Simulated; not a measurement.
# OsIn3Mg, PBE with spin-orbit coupling: a self-consistent calculation at fixed positions

Program: an electronic-structure code (development build), plane waves with its own PAW datasets. The cell is a known structure type with other elements put in, then strained and with its atoms displaced. It was generated, and needn't be a real material.

## Input

Lengths are in Å, energies in eV and positions fractional. Keys for the starting density, mixing and convergence are left out.

```yaml
crystal:
  lattice:
    - [-0.023346, 4.524443, 0.007362]
    - [4.421651, -0.023346, 0.035036]
    - [2.151975, 2.240636, -6.115739]
  atoms:
    - { symbol: Os, position: [0.005662, 0.985819, 0.01332] }
    - { symbol: In, position: [0.611264, 0.598341, 0.769481] }
    - { symbol: In, position: [0.426768, 0.421662, 0.216883] }
    - { symbol: In, position: [0.750214, 0.299968, 0.472566] }
    - { symbol: Mg, position: [0.225837, 0.7261, 0.510798] }
kpoints:
  mp_grid: { grid: [4, 4, 3], shift: [0.0, 0.5, 0.5] }
magnetization:
  noncollinear: true
  spin_orbit: true
scf:
  occupations: { method: fermi_dirac }
hamiltonian:
  pseudopotentials: { kind: paw_fr }
  xc: pbe
basis:
  ecutwfc: 420
```

## Result

- Free energy: -30131.1717 eV per cell, -6026.2343 eV per atom (its zero depends on the PAW datasets)
- Energy extrapolated to zero smearing: -30131.0879 eV per cell
- Valence electrons: 65
- k-points at the start of the run: 24
- Spin: spinor wavefunctions, with every site's spin moment under 0.01 μB

Electrons near each atom are the smooth valence density's integral over a sphere (radii in Å: Os 1.40, In 1.40, Mg 1.40). The spheres may overlap, only waves up to 11 Å⁻¹ are summed, and the values aren't ionic charges.

| Atom | Electrons |
|---|---|
| Os 1 | 14.20 |
| In 2 | 11.55 |
| In 3 | 11.59 |
| In 4 | 11.59 |
| Mg 5 | 8.96 |

Long-wave Fourier components of the smooth valence density, as its integral over the cell times exp(-iG·r), in electrons:

| h k l | d, Å | Re | Im |
|---|---|---|---|
| 0 0 1 | 6.136 | -2.38 | -2.30 |
| 1 0 0 | 4.250 | -2.84 | 3.15 |
| 1 0 1 | 4.240 | -0.23 | -1.85 |
| 0 1 0 | 4.180 | -8.59 | 0.97 |
| 0 1 1 | 4.139 | 1.24 | 1.72 |
| 1 -1 0 | 3.179 | 10.5 | -4.54 |
| 1 1 1 | 3.146 | 9.66 | -2.96 |
| 0 0 2 | 3.068 | 8.88 | -1.18 |
| 1 0 -1 | 3.039 | 12.3 | -1.19 |
| 1 0 2 | 3.029 | 15.8 | -2.06 |
| 0 1 -1 | 3.026 | 19.8 | 0.80 |
| 0 1 2 | 2.979 | 18.5 | -0.97 |
| 1 -1 1 | 2.833 | 24.1 | 1.07 |
| 1 1 0 | 2.815 | 27.5 | -0.75 |

A later search on this cell and these settings reached a state 7.3 meV per atom lower, so the state above isn't the ground state.
